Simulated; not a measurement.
# Y3Ni9, a composed functional: a self-consistent calculation at fixed positions

Program: an electronic-structure code (development build), plane waves with its own PAW datasets. The cell is a known structure type with other elements put in, then strained and with its atoms displaced. It was generated, and needn't be a real material.

## Input

Lengths are in Å, energies in eV and positions fractional. Keys for the starting density, mixing and convergence are left out.

```yaml
crystal:
  lattice:
    - [4.948819, 0.060847, 0.023996]
    - [-2.421714, 4.289279, -0.017793]
    - [0.003741, -2.890637, 8.043659]
  atoms:
    - { symbol: "Y", position: [0.131031, 0.283272, 0.430307] }
    - { symbol: "Y", position: [0.860536, 0.727171, 0.576955] }
    - { symbol: "Y", position: [0.008439, 0.01622, 0.004093] }
    - { symbol: Ni, position: [0.493646, 0.994951, 0.505286] }
    - { symbol: Ni, position: [0.314977, 0.641621, 0.023588] }
    - { symbol: Ni, position: [0.645428, 0.357655, 0.990684] }
    - { symbol: Ni, position: [0.546243, 0.677193, 0.244575] }
    - { symbol: Ni, position: [0.565402, 0.119612, 0.254048] }
    - { symbol: Ni, position: [0.060312, 0.610803, 0.231993] }
    - { symbol: Ni, position: [0.41011, 0.314734, 0.736903] }
    - { symbol: Ni, position: [0.954681, 0.360619, 0.762888] }
    - { symbol: Ni, position: [0.413319, 0.838516, 0.763035] }
kpoints:
  mp_grid: { grid: [4, 5, 3], shift: [0.5, 0.0, 0.0] }
magnetization:
  spin_polarized: false
scf:
  occupations: { method: fermi_dirac }
  lower_state_search: "off"
hamiltonian:
  pseudopotentials: { kind: paw }
  xc: { exchange: { rpw86: 0.14, pbe: 0.86 }, correlation: pbe }
basis:
  ecutwfc: 420
```

## Result

- Free energy: -64157.3004 eV per cell, -5346.4417 eV per atom (its zero depends on the PAW datasets)
- Energy extrapolated to zero smearing: -64157.1018 eV per cell
- Valence electrons: 195
- k-points at the start of the run: 30
- Spin: not polarised

Electrons near each atom are the smooth valence density's integral over a sphere (radii in Å: Y 1.40, Ni 1.38). The spheres may overlap, only waves up to 11 Å⁻¹ are summed, and the values aren't ionic charges.

| Atom | Electrons |
|---|---|
| Y 1 | 9.06 |
| Y 2 | 9.05 |
| Y 3 | 8.98 |
| Ni 4 | 17.93 |
| Ni 5 | 18.16 |
| Ni 6 | 17.79 |
| Ni 7 | 18.22 |
| Ni 8 | 18.01 |
| Ni 9 | 17.98 |
| Ni 10 | 17.95 |
| Ni 11 | 17.86 |
| Ni 12 | 17.83 |

Long-wave Fourier components of the smooth valence density, as its integral over the cell times exp(-iG·r), in electrons:

| h k l | d, Å | Re | Im |
|---|---|---|---|
| 0 0 1 | 8.040 | 12.8 | -0.86 |
| 1 0 0 | 4.276 | -40.5 | -9.83 |
| 0 1 -1 | 4.253 | -49.1 | 0.96 |
| 1 -1 0 | 4.177 | -42.7 | 7.69 |
| 1 0 -1 | 4.074 | -7.93 | -4.94 |
| 0 1 0 | 4.062 | -14.6 | 0.04 |
| 0 0 2 | 4.020 | -30.1 | -5.71 |
| 1 -1 1 | 4.019 | 2.05 | 5.80 |
| 1 0 1 | 3.534 | 10.5 | 1.04 |
| 0 1 -2 | 3.516 | 0.10 | -5.47 |
| 1 -1 -1 | 3.457 | -1.94 | -4.75 |
| 1 0 -2 | 3.215 | 6.36 | 3.10 |
| 0 1 1 | 3.213 | -4.60 | 2.54 |
| 1 -1 2 | 3.204 | 10.1 | -11.1 |

This state isn't known to be the ground state.
